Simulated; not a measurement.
# Si2Dy2Au2, r2SCAN: a self-consistent calculation at fixed positions

Program: an electronic-structure code (development build), plane waves with its own PAW datasets. The cell is a known structure type with other elements put in, at an estimated volume. It was generated, and needn't be a real material.

## Input

Lengths are in Å, energies in eV and positions fractional. Keys for the starting density, mixing and convergence are left out.

```yaml
crystal:
  lattice:
    - [4.27599153, 0.0, 0.0]
    - [-2.13799527, 3.70312013, 0.0]
    - [0.0, 0.0, 7.524867]
  atoms:
    - { symbol: Si, position: [0.3333, 0.6667, 0.775] }
    - { symbol: Si, position: [0.6666, 0.3333, 0.275] }
    - { symbol: Dy, position: [0.0, 0.0, 0.0] }
    - { symbol: Dy, position: [0.0, 0.0, 0.5] }
    - { symbol: Au, position: [0.3333, 0.6667, 0.234] }
    - { symbol: Au, position: [0.6666, 0.3333, 0.734] }
kpoints:
  mp_grid: { grid: [5, 5, 3], shift: [0.0, 0.0, 0.0] }
magnetization:
  spin_polarized: false
scf:
  occupations: { method: fermi_dirac }
  lower_state_search: standard
hamiltonian:
  pseudopotentials: { kind: paw }
  xc: r2scan
basis:
  ecutwfc: 500
```

## Result

- Free energy: -48837.2661 eV per cell, -8139.5444 eV per atom (its zero depends on the PAW datasets)
- Energy extrapolated to zero smearing: -48836.9872 eV per cell
- Valence electrons: 86
- k-points at the start of the run: 24
- Spin: not polarised

Electrons near each atom are the smooth valence density's integral over a sphere (radii in Å: Si 1.40, Dy 1.40, Au 1.40). The spheres may overlap, only waves up to 11 Å⁻¹ are summed, and the values aren't ionic charges.

| Atom | Electrons |
|---|---|
| Si 1 | 3.56 |
| Si 2 | 3.56 |
| Dy 3 | 17.85 |
| Dy 4 | 17.85 |
| Au 5 | 18.14 |
| Au 6 | 18.14 |

Long-wave Fourier components of the smooth valence density, as the integral over the cell of the density times exp(-iG·r), in electrons:

| h k l | d, Å | Re | Im |
|---|---|---|---|
| 0 0 2 | 3.762 | -1.49 | -4.36 |
| 0 1 0 | 3.703 | 13.3 | 0.00 |
| 1 0 0 | 3.703 | 13.2 | 0.00 |
| 1 -1 0 | 3.703 | 13.2 | 0.00 |
| 0 1 1 | 3.323 | 19.5 | 2.66 |
| 0 1 -1 | 3.323 | -19.5 | 2.66 |
| 1 0 1 | 3.323 | -19.5 | -2.67 |
| 1 0 -1 | 3.323 | 19.5 | -2.66 |
| 1 -1 1 | 3.323 | 19.5 | 2.67 |
| 1 -1 -1 | 3.323 | -19.5 | 2.66 |
| 0 1 2 | 2.639 | 33.5 | 1.81 |
| 0 1 -2 | 2.639 | 33.5 | -1.81 |
| 1 0 2 | 2.639 | 33.6 | 1.81 |
| 1 0 -2 | 2.639 | 33.6 | -1.81 |

This state isn't known to be the ground state. Spin polarisation was switched off, and a magnetic state may lie much lower.
